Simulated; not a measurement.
# P2Bi4, a composed functional: a self-consistent calculation at fixed positions

Program: an electronic-structure code (development build), plane waves with its own PAW datasets. The cell is a known structure type with other elements put in, at an estimated volume. It was generated, and needn't be a real material.

## Input

Lengths are in Å, energies in eV and positions fractional. Keys for the starting density, mixing and convergence are left out.

```yaml
crystal:
  lattice:
    - [0.0, 4.12909, 0.0]
    - [6.542732, -2.064545, 0.0]
    - [1.073604, 0.0, -5.529267]
  atoms:
    - { symbol: P, position: [0.23124, 0.46248, 0.6517] }
    - { symbol: P, position: [0.76876, 0.53752, 0.3483] }
    - { symbol: Bi, position: [0.41717, 0.83434, 0.3019] }
    - { symbol: Bi, position: [0.58283, 0.16566, 0.6981] }
    - { symbol: Bi, position: [0.15928, 0.31856, 0.17996] }
    - { symbol: Bi, position: [0.84072, 0.68144, 0.82004] }
kpoints:
  mp_grid: { grid: [5, 3, 3], shift: [0.0, 0.5, 0.0] }
magnetization:
  spin_polarized: false
scf:
  occupations: { method: fermi_dirac }
  lower_state_search: "off"
hamiltonian:
  pseudopotentials: { kind: paw }
  xc: { exchange: { rpw86: 0.5, rpbe: 0.5 }, correlation: pbesol }
basis:
  ecutwfc: 420
```

## Result

- Free energy: -51383.5021 eV per cell, -8563.9170 eV per atom (its zero depends on the PAW datasets)
- Energy extrapolated to zero smearing: -51383.4408 eV per cell
- Valence electrons: 70
- k-points at the start of the run: 23
- Spin: not polarised

Electrons near each atom are the smooth valence density's integral over a sphere (radii in Å: P 1.39, Bi 1.40). The spheres may overlap, only waves up to 11 Å⁻¹ are summed, and the values aren't ionic charges.

| Atom | Electrons |
|---|---|
| P 1 | 4.60 |
| P 2 | 4.60 |
| Bi 3 | 12.81 |
| Bi 4 | 12.81 |
| Bi 5 | 12.83 |
| Bi 6 | 12.83 |

Long-wave Fourier components of the smooth valence density, as its integral over the cell times exp(-iG·r), in electrons:

| h k l | d, Å | Re | Im |
|---|---|---|---|
| 0 1 0 | 6.423 | -5.51 | 0.00 |
| 0 0 1 | 5.529 | -1.75 | 0.00 |
| 0 1 1 | 4.652 | -2.72 | 0.00 |
| 1 0 0 | 3.931 | -5.89 | 0.00 |
| 1 -1 0 | 3.931 | -5.88 | 0.00 |
| 0 1 -1 | 3.844 | -4.61 | 0.00 |
| 1 0 1 | 3.296 | -9.32 | 0.00 |
| 1 -1 -1 | 3.296 | -9.31 | 0.00 |
| 0 2 0 | 3.211 | -15.6 | 0.00 |
| 1 0 -1 | 3.119 | 25.1 | 0.00 |
| 1 -1 1 | 3.119 | 25.1 | 0.00 |
| 0 2 1 | 3.040 | 19.0 | 0.00 |
| 1 1 0 | 2.972 | -16.8 | 0.00 |
| 1 -2 0 | 2.972 | -16.8 | 0.00 |

This state isn't known to be the ground state.
